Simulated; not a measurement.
# Sb2Se2I2, PBE: a self-consistent calculation at fixed positions

Program: an electronic-structure code (development build), plane waves with its own PAW datasets. The cell is a known structure type with other elements put in, at an estimated volume. It was generated, and needn't be a real material.

## Input

Lengths are in Å, energies in eV and positions fractional. Keys for the starting density, mixing and convergence are left out.

```yaml
crystal:
  lattice:
    - [7.472756, 0.0, 0.0]
    - [0.403864, 5.888473, 3.880937]
    - [-1.163025, -1.002672, 3.880937]
  atoms:
    - { symbol: Sb, position: [0.75337, 0.51507, 0.61913] }
    - { symbol: Sb, position: [0.24663, 0.48493, 0.38087] }
    - { symbol: Se, position: [0.09445, 0.25352, 0.92048] }
    - { symbol: Se, position: [0.90555, 0.74648, 0.07952] }
    - { symbol: I, position: [0.63647, 0.20036, 0.21804] }
    - { symbol: I, position: [0.36353, 0.79964, 0.78196] }
kpoints:
  mp_grid: { grid: [3, 3, 5], shift: [0.0, 0.5, 0.5] }
magnetization:
  spin_polarized: false
scf:
  occupations: { method: fermi_dirac }
  lower_state_search: "off"
hamiltonian:
  pseudopotentials: { kind: paw }
  xc: pbe
basis:
  ecutwfc: 420
```

## Result

- Free energy: -38934.6181 eV per cell, -6489.1030 eV per atom (its zero depends on the PAW datasets)
- Energy extrapolated to zero smearing: -38934.6179 eV per cell
- Valence electrons: 96
- k-points at the start of the run: 23
- Spin: not polarised

Electrons near each atom are the smooth valence density's integral over a sphere (radii in Å: Sb 1.40, Se 1.40, I 1.40). The spheres may overlap, only waves up to 11 Å⁻¹ are summed, and the values aren't ionic charges.

| Atom | Electrons |
|---|---|
| Sb 1 | 12.79 |
| Sb 2 | 12.79 |
| Se 3 | 14.82 |
| Se 4 | 14.82 |
| I 5 | 15.04 |
| I 6 | 15.04 |

Long-wave Fourier components of the smooth valence density, as the integral over the cell of the density times exp(-iG·r), in electrons:

| h k l | d, Å | Re | Im |
|---|---|---|---|
| 1 0 0 | 7.094 | 5.07 | 0.00 |
| 0 1 0 | 6.672 | -17.4 | 0.00 |
| 1 1 0 | 5.276 | -4.18 | 0.00 |
| 1 -1 0 | 4.529 | -8.31 | 0.00 |
| 1 0 -1 | 3.881 | 4.12 | 0.00 |
| 0 1 1 | 3.881 | 4.12 | 0.00 |
| 0 0 1 | 3.792 | 11.3 | 0.00 |
| 1 -1 -1 | 3.789 | 11.3 | 0.00 |
| 2 0 0 | 3.547 | -14.1 | 0.00 |
| 2 1 0 | 3.350 | -24.6 | 0.00 |
| 0 2 0 | 3.336 | -22.3 | 0.00 |
| 1 2 0 | 3.212 | 6.62 | 0.00 |
| 1 1 1 | 3.118 | 30.8 | 0.00 |
| 2 0 -1 | 3.116 | 30.8 | 0.00 |

This state isn't known to be the ground state.
